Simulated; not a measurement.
# KO2Cr, a composed functional: a self-consistent calculation at fixed positions

Program: an electronic-structure code (development build), plane waves with its own PAW datasets. The cell matches entry 1534559 of the Crystallography Open Database, at 1.033 times its volume per atom.

## Input

Lengths are in Å, energies in eV and positions fractional. Keys for the starting density, mixing and convergence are left out.

```yaml
crystal:
  lattice:
    - [3.077402, 0.0, 0.0]
    - [-1.538701, 2.665119, 0.0]
    - [-1.538701, 0.888373, 6.029038]
  atoms:
    - { symbol: K, position: [0.0, 0.0, 0.0] }
    - { symbol: O, position: [0.2241, 0.7759, 0.6723] }
    - { symbol: O, position: [0.7759, 0.2241, 0.3277] }
    - { symbol: Cr, position: [0.5, 0.5, 0.5] }
kpoints:
  mp_grid: { grid: [7, 7, 3], shift: [0.0, 0.0, 0.0] }
magnetization:
  spin_polarized: false
scf:
  occupations: { method: fermi_dirac }
  lower_state_search: "off"
hamiltonian:
  pseudopotentials: { kind: paw }
  xc: { exchange: { rpbe: 0.43, pbe: 0.57 }, correlation: lda }
basis:
  ecutwfc: 420
```

## Result

- Free energy: -6118.1410 eV per cell, -1529.5353 eV per atom (its zero depends on the PAW datasets)
- Energy extrapolated to zero smearing: -6118.0513 eV per cell
- Valence electrons: 35
- k-points at the start of the run: 44
- Spin: not polarised

Electrons near each atom are the smooth valence density's integral over a sphere (radii in Å: K 1.40, O 0.95, Cr 1.40). The spheres may overlap, only waves up to 11 Å⁻¹ are summed, and the values aren't ionic charges.

| Atom | Electrons |
|---|---|
| K 1 | 7.98 |
| O 2 | 5.71 |
| O 3 | 5.71 |
| Cr 4 | 13.71 |

Long-wave Fourier components of the smooth valence density, as its integral over the cell times exp(-iG·r), in electrons:

| h k l | d, Å | Re | Im |
|---|---|---|---|
| 0 0 1 | 6.029 | -10.2 | 0.00 |
| 0 0 2 | 3.014 | 9.14 | 0.00 |
| 0 1 0 | 2.637 | -2.75 | 0.00 |
| 1 0 0 | 2.637 | -2.75 | 0.00 |
| 1 -1 -1 | 2.637 | -2.75 | 0.00 |
| 0 1 1 | 2.556 | 5.01 | 0.00 |
| 1 0 -1 | 2.556 | 5.01 | 0.00 |
| 1 -1 0 | 2.556 | 5.01 | 0.00 |
| 0 1 -1 | 2.296 | 17.2 | 0.00 |
| 1 0 1 | 2.296 | 17.2 | 0.00 |
| 1 -1 -2 | 2.296 | 17.2 | 0.00 |
| 1 0 -2 | 2.146 | 1.02 | 0.00 |
| 1 -1 1 | 2.146 | 1.02 | 0.00 |
| 0 1 2 | 2.146 | 1.02 | 0.00 |

This state isn't known to be the ground state.
